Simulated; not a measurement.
# C8Mo2Ni2, a composed functional: a self-consistent calculation at fixed positions

Program: an electronic-structure code (development build), plane waves with its own PAW datasets. The cell is a known structure type with other elements put in, then strained and with its atoms displaced. It was generated, and needn't be a real material.

## Input

Lengths are in Å, energies in eV and positions fractional. Keys for the starting density, mixing and convergence are left out.

```yaml
crystal:
  lattice:
    - [3.457552, 4.165844, 0.084074]
    - [3.67867, -4.33712, 0.066889]
    - [-0.076097, -0.00671, -3.4737]
  atoms:
    - { symbol: C, position: [0.378134, 0.375818, 0.489374] }
    - { symbol: C, position: [0.613283, 0.617049, 0.496316] }
    - { symbol: Mo, position: [0.17158, 0.171447, 0.001065] }
    - { symbol: Mo, position: [0.83054, 0.831394, 0.999784] }
    - { symbol: C, position: [0.09759, 0.901122, 0.514136] }
    - { symbol: C, position: [0.909412, 0.094601, 0.502169] }
    - { symbol: C, position: [0.38029, 0.084226, 0.48672] }
    - { symbol: C, position: [0.614086, 0.914992, 0.49431] }
    - { symbol: C, position: [0.073041, 0.386896, 0.51605] }
    - { symbol: C, position: [0.924806, 0.607319, 0.498452] }
    - { symbol: Ni, position: [0.296262, 0.687126, 0.009232] }
    - { symbol: Ni, position: [0.692502, 0.299226, 0.997256] }
kpoints:
  mp_grid: { grid: [4, 3, 5], shift: [0.0, 0.5, 0.0] }
magnetization:
  spin_polarized: false
scf:
  occupations: { method: fermi_dirac }
  lower_state_search: "off"
hamiltonian:
  pseudopotentials: { kind: paw }
  xc:
    exchange: { pbe: { weight: 1.0, kappa: 0.592, mu: 0.1136 } }
    correlation: pbe
basis:
  ecutwfc: 420
```

## Result

- Free energy: -23294.2086 eV per cell, -1941.1840 eV per atom (its zero depends on the PAW datasets)
- Energy extrapolated to zero smearing: -23294.1293 eV per cell
- Valence electrons: 96
- k-points at the start of the run: 31
- Spin: not polarised

Electrons near each atom are the smooth valence density's integral over a sphere (radii in Å: C 1.06, Mo 1.40, Ni 1.38). The spheres may overlap, only waves up to 11 Å⁻¹ are summed, and the values aren't ionic charges.

| Atom | Electrons |
|---|---|
| C 1 | 3.96 |
| C 2 | 3.87 |
| Mo 3 | 13.52 |
| Mo 4 | 13.43 |
| C 5 | 4.11 |
| C 6 | 4.12 |
| C 7 | 4.02 |
| C 8 | 3.94 |
| C 9 | 4.02 |
| C 10 | 3.96 |
| Ni 11 | 17.45 |
| Ni 12 | 17.44 |

Long-wave Fourier components of the smooth valence density, as its integral over the cell times exp(-iG·r), in electrons:

| h k l | d, Å | Re | Im |
|---|---|---|---|
| 0 1 0 | 5.599 | 1.11 | -0.70 |
| 1 0 0 | 5.329 | 2.04 | -0.74 |
| 1 -1 0 | 4.248 | 0.11 | 0.18 |
| 1 1 0 | 3.562 | 14.7 | 2.19 |
| 0 0 1 | 3.471 | 26.4 | -0.68 |
| 0 1 -1 | 2.991 | -3.61 | -0.58 |
| 1 0 -1 | 2.957 | -1.42 | -0.99 |
| 0 1 1 | 2.911 | -2.04 | -0.26 |
| 1 0 1 | 2.862 | -3.45 | 0.67 |
| 0 2 0 | 2.799 | -23.2 | -1.49 |
| 1 -1 -1 | 2.695 | -9.42 | -0.05 |
| 1 -1 1 | 2.681 | -8.56 | 0.46 |
| 1 -2 0 | 2.678 | 24.7 | -0.89 |
| 2 0 0 | 2.664 | -23.0 | -1.34 |

This state isn't known to be the ground state.
